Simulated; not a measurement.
# Cd2Sb2Ca, a composed functional: a self-consistent calculation at fixed positions

Program: an electronic-structure code (development build), plane waves with its own PAW datasets. The cell is a slab in vacuum. It was generated, and needn't be a real material.

## Input

Lengths are in Å, energies in eV and positions fractional. Keys for the starting density, mixing and convergence are left out.

```yaml
crystal:
  lattice:
    - [9.040808, 0.0, 0.0]
    - [-1.187223, -4.566638, 0.0]
    - [0.0, 0.0, 19.1734169]
  atoms:
    - { symbol: Cd, position: [0.47312, 0.6208, 0.54537613] }
    - { symbol: Cd, position: [0.198451, 0.009853, 0.55667787] }
    - { symbol: Sb, position: [0.160955, 0.488041, 0.47654202] }
    - { symbol: Sb, position: [0.715661, 0.715373, 0.44332213] }
    - { symbol: Ca, position: [0.831278, 0.273502, 0.54918746] }
kpoints:
  mp_grid: { grid: [2, 4, 1], shift: [0.0, 0.0, 0.0] }
magnetization:
  spin_polarized: false
scf:
  occupations: { method: fermi_dirac, width: 0.0512 }
  lower_state_search: "off"
hamiltonian:
  pseudopotentials: { kind: paw }
  xc:
    exchange: { pbe: { weight: 1.0, kappa: 0.585, mu: 0.187 } }
    correlation: pbe
efield:
  axis: 3
  dipole_correction: true
basis:
  ecutwfc: 420
```

## Result

- Free energy: -31154.3226 eV per cell, -6230.8645 eV per atom (its zero depends on the PAW datasets)
- Energy extrapolated to zero smearing: -31154.3009 eV per cell
- Valence electrons: 80
- k-points at the start of the run: 6
- Spin: not polarised

Electrons near each atom are the smooth valence density's integral over a sphere (radii in Å: Cd 1.40, Sb 1.40, Ca 1.40). The spheres may overlap, only waves up to 11 Å⁻¹ are summed, and the values aren't ionic charges.

| Atom | Electrons |
|---|---|
| Cd 1 | 18.61 |
| Cd 2 | 18.66 |
| Sb 3 | 13.02 |
| Sb 4 | 12.95 |
| Ca 5 | 8.33 |

Long-wave Fourier components of the smooth valence density, as its integral over the cell times exp(-iG·r), in electrons:

| h k l | d, Å | Re | Im |
|---|---|---|---|
| 0 0 1 | 19.173 | -75.3 | 7.99 |
| 0 0 2 | 9.587 | 62.3 | -14.7 |
| 1 0 0 | 8.750 | -3.90 | -11.5 |
| 1 0 1 | 7.960 | 11.4 | 9.35 |
| 1 0 -1 | 7.960 | -4.22 | 13.1 |
| 1 0 2 | 6.463 | -16.6 | -6.71 |
| 1 0 -2 | 6.463 | 11.2 | -14.1 |
| 0 0 3 | 6.391 | -44.0 | 19.1 |
| 1 0 3 | 5.161 | 18.6 | 3.69 |
| 1 0 -3 | 5.161 | -15.8 | 14.5 |
| 0 0 4 | 4.793 | 23.9 | -20.8 |
| 0 1 0 | 4.567 | -10.7 | 13.7 |
| 1 -1 0 | 4.545 | 15.6 | 10.8 |
| 0 1 1 | 4.442 | 13.8 | -8.30 |

This state isn't known to be the ground state.
